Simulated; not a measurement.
# Se8Hg2Sn2Re4, PBE: a self-consistent calculation at fixed positions

Program: an electronic-structure code (development build), plane waves with its own PAW datasets. The cell is a known structure type with other elements put in, then strained and with its atoms displaced. It was generated, and needn't be a real material.

## Input

Lengths are in Å, energies in eV and positions fractional. Keys for the starting density, mixing and convergence are left out.

```yaml
crystal:
  lattice:
    - [8.521752, -0.039448, -0.067927]
    - [-0.034222, 7.178509, 0.064696]
    - [-0.056119, 0.061612, 6.676457]
  atoms:
    - { symbol: Se, position: [0.050354, 0.648048, 0.099274] }
    - { symbol: Se, position: [0.481215, 0.361807, 0.667883] }
    - { symbol: Hg, position: [0.972993, 0.641057, 0.535654] }
    - { symbol: Hg, position: [0.494504, 0.376874, 0.044053] }
    - { symbol: Se, position: [0.270662, 0.21114, 0.135881] }
    - { symbol: Se, position: [0.229526, 0.835472, 0.644585] }
    - { symbol: Se, position: [0.733785, 0.196665, 0.177403] }
    - { symbol: Se, position: [0.713827, 0.799065, 0.613801] }
    - { symbol: Sn, position: [0.974694, 0.340837, 0.077317] }
    - { symbol: Sn, position: [0.498338, 0.639999, 0.52631] }
    - { symbol: Re, position: [0.286354, 0.148441, 0.503519] }
    - { symbol: Re, position: [0.29168, 0.821196, 0.004283] }
    - { symbol: Re, position: [0.725433, 0.17121, 0.528167] }
    - { symbol: Re, position: [0.731148, 0.864022, 0.978141] }
    - { symbol: Se, position: [0.017944, 0.312862, 0.671458] }
    - { symbol: Se, position: [0.514453, 0.662041, 0.22928] }
kpoints:
  mp_grid: { grid: [2, 3, 3], shift: [0.0, 0.0, 0.0] }
magnetization:
  spin_polarized: false
scf:
  occupations: { method: fermi_dirac }
  lower_state_search: "off"
hamiltonian:
  pseudopotentials: { kind: paw }
  xc: pbe
basis:
  ecutwfc: 420
```

## Result

- Free energy: -126878.2996 eV per cell, -7929.8937 eV per atom (its zero depends on the PAW datasets)
- Energy extrapolated to zero smearing: -126878.0067 eV per cell
- Valence electrons: 256
- k-points at the start of the run: 10
- Spin: not polarised

Electrons near each atom are the smooth valence density's integral over a sphere (radii in Å: Se 1.40, Hg 1.40, Sn 1.40, Re 1.40). The spheres may overlap, only waves up to 11 Å⁻¹ are summed, and the values aren't ionic charges.

| Atom | Electrons |
|---|---|
| Se 1 | 15.20 |
| Se 2 | 15.48 |
| Hg 3 | 18.67 |
| Hg 4 | 18.95 |
| Se 5 | 15.24 |
| Se 6 | 15.19 |
| Se 7 | 15.36 |
| Se 8 | 15.42 |
| Sn 9 | 12.48 |
| Sn 10 | 13.36 |
| Re 11 | 13.44 |
| Re 12 | 13.36 |
| Re 13 | 13.35 |
| Re 14 | 13.20 |
| Se 15 | 14.96 |
| Se 16 | 15.83 |

Long-wave Fourier components of the smooth valence density, as its integral over the cell times exp(-iG·r), in electrons:

| h k l | d, Å | Re | Im |
|---|---|---|---|
| 1 0 0 | 8.521 | -16.4 | -2.08 |
| 0 1 0 | 7.177 | -21.6 | -1.84 |
| 0 0 1 | 6.675 | -5.76 | -0.99 |
| 1 -1 0 | 5.514 | -0.08 | -3.63 |
| 1 1 0 | 5.465 | -0.29 | 5.83 |
| 1 0 -1 | 5.296 | -4.49 | -16.8 |
| 1 0 1 | 5.214 | -1.00 | 0.96 |
| 0 1 1 | 4.933 | -15.1 | -4.91 |
| 0 1 -1 | 4.844 | 8.58 | -16.7 |
| 1 -1 -1 | 4.303 | -9.08 | 0.63 |
| 2 0 0 | 4.260 | 9.20 | -4.18 |
| 1 1 1 | 4.235 | 7.49 | 4.14 |
| 1 1 -1 | 4.221 | 9.26 | 14.6 |
| 1 -1 1 | 4.201 | -0.18 | 8.65 |

This state isn't known to be the ground state.
